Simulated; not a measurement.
# Bi2K6, PBE: a self-consistent calculation at fixed positions

Program: an electronic-structure code (development build), plane waves with its own PAW datasets. The cell is a crystal's, with a point defect. It was generated, and needn't be a real material.

## Input

Lengths are in Å, energies in eV and positions fractional. Keys for the starting density, mixing and convergence are left out.

```yaml
crystal:
  lattice:
    - [3.140846, 5.481634, 0.024645]
    - [-3.111843, 5.464889, 0.016271]
    - [0.014818, 0.041805, 11.017796]
  atoms:
    - { symbol: Bi, position: [0.357689, 0.322861, 0.241336] }
    - { symbol: K, position: [0.632725, 0.62992, 0.746343] }
    - { symbol: K, position: [0.994036, 0.009149, 0.240681] }
    - { symbol: K, position: [0.032276, 0.011688, 0.732146] }
    - { symbol: K, position: [0.337265, 0.33152, 0.586096] }
    - { symbol: K, position: [0.632183, 0.638151, 0.072735] }
    - { symbol: Bi, position: [0.357309, 0.317827, 0.916991] }
    - { symbol: K, position: [0.633246, 0.696566, 0.422538] }
kpoints:
  mp_grid: { grid: [4, 4, 2], shift: [0.5, 0.0, 0.5] }
magnetization:
  spin_polarized: false
scf:
  occupations: { method: fermi_dirac }
  lower_state_search: "off"
hamiltonian:
  pseudopotentials: { kind: paw }
  xc: pbe
basis:
  ecutwfc: 420
```

## Result

- Free energy: -34020.7312 eV per cell, -4252.5914 eV per atom (its zero depends on the PAW datasets)
- Energy extrapolated to zero smearing: -34020.6832 eV per cell
- Valence electrons: 84
- k-points at the start of the run: 16
- Spin: not polarised

Electrons near each atom are the smooth valence density's integral over a sphere (radii in Å: Bi 1.40, K 1.40). The spheres may overlap, only waves up to 11 Å⁻¹ are summed, and the values aren't ionic charges.

| Atom | Electrons |
|---|---|
| Bi 1 | 12.82 |
| K 2 | 7.85 |
| K 3 | 7.83 |
| K 4 | 7.83 |
| K 5 | 7.85 |
| K 6 | 7.82 |
| Bi 7 | 12.78 |
| K 8 | 7.82 |

Long-wave Fourier components of the smooth valence density, as the integral over the cell of the density times exp(-iG·r), in electrons:

| h k l | d, Å | Re | Im |
|---|---|---|---|
| 0 0 1 | 11.018 | 5.47 | -2.12 |
| 0 0 2 | 5.509 | -15.7 | 0.66 |
| 1 1 0 | 5.473 | -5.11 | 5.77 |
| 1 0 0 | 5.442 | -19.3 | -10.5 |
| 0 1 0 | 5.417 | -11.5 | -11.9 |
| 1 1 1 | 4.916 | 4.81 | 5.61 |
| 1 0 1 | 4.891 | -4.28 | -1.99 |
| 1 1 -1 | 4.887 | -5.14 | 2.36 |
| 1 0 -1 | 4.867 | -3.63 | -4.41 |
| 0 1 1 | 4.864 | -5.38 | -6.36 |
| 0 1 -1 | 4.858 | -2.20 | -4.93 |
| 1 1 2 | 3.897 | -16.0 | -5.68 |
| 1 0 2 | 3.883 | -9.74 | -0.67 |
| 1 1 -2 | 3.868 | -9.63 | 3.60 |

This state isn't known to be the ground state.
